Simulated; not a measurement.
# EuSi2Al2, r2SCAN: a self-consistent calculation at fixed positions

Program: an electronic-structure code (development build), plane waves with its own PAW datasets. The cell is strained, with displaced atoms. It was generated, and needn't be a real material.

## Input

Lengths are in Å, energies in eV and positions fractional. Keys for the starting density, mixing and convergence are left out.

```yaml
crystal:
  lattice:
    - [2.096952, 3.674531, -0.057106]
    - [-2.077114, 3.663078, -0.055007]
    - [-0.003643, -0.112381, 7.249785]
  atoms:
    - { symbol: Eu, position: [0.041478, 0.96302, 0.010148] }
    - { symbol: Si, position: [0.388661, 0.278583, 0.247139] }
    - { symbol: Si, position: [0.67786, 0.622046, 0.772705] }
    - { symbol: Al, position: [0.311919, 0.389136, 0.650413] }
    - { symbol: Al, position: [0.618462, 0.646271, 0.384124] }
kpoints:
  mp_grid: { grid: [5, 5, 3], shift: [0.0, 0.0, 0.5] }
magnetization:
  spin_polarized: false
scf:
  occupations: { method: fermi_dirac }
hamiltonian:
  pseudopotentials: { kind: paw }
  xc: r2scan
basis:
  ecutwfc: 500
```

## Result

- Free energy: -11132.7306 eV per cell, -2226.5461 eV per atom (its zero depends on the PAW datasets)
- Energy extrapolated to zero smearing: -11132.6579 eV per cell
- Valence electrons: 31
- k-points at the start of the run: 38
- Spin: not polarised

Electrons near each atom are the smooth valence density's integral over a sphere (radii in Å: Eu 1.40, Si 1.40, Al 1.40). The spheres may overlap, only waves up to 11 Å⁻¹ are summed, and the values aren't ionic charges.

| Atom | Electrons |
|---|---|
| Eu 1 | 14.78 |
| Si 2 | 3.38 |
| Si 3 | 3.42 |
| Al 4 | 2.01 |
| Al 5 | 1.98 |

Long-wave Fourier components of the smooth valence density, as its integral over the cell times exp(-iG·r), in electrons:

| h k l | d, Å | Re | Im |
|---|---|---|---|
| 0 0 1 | 7.247 | 12.5 | -0.67 |
| 1 1 0 | 3.667 | 9.50 | -0.51 |
| 1 0 0 | 3.636 | 7.67 | -2.65 |
| 0 0 2 | 3.624 | 7.41 | -0.94 |
| 0 1 0 | 3.619 | 8.05 | 2.18 |
| 1 1 -1 | 3.314 | 8.84 | 0.15 |
| 1 0 -1 | 3.271 | 11.8 | -2.45 |
| 0 1 -1 | 3.257 | 11.9 | 3.87 |
| 1 1 1 | 3.232 | 11.8 | -0.83 |
| 1 0 1 | 3.229 | 8.76 | -2.55 |
| 0 1 1 | 3.220 | 8.87 | 0.83 |
| 1 1 -2 | 2.618 | 8.39 | 0.80 |
| 1 0 -2 | 2.587 | 9.40 | -0.98 |
| 0 1 -2 | 2.579 | 8.71 | 3.19 |

This state isn't known to be the ground state.
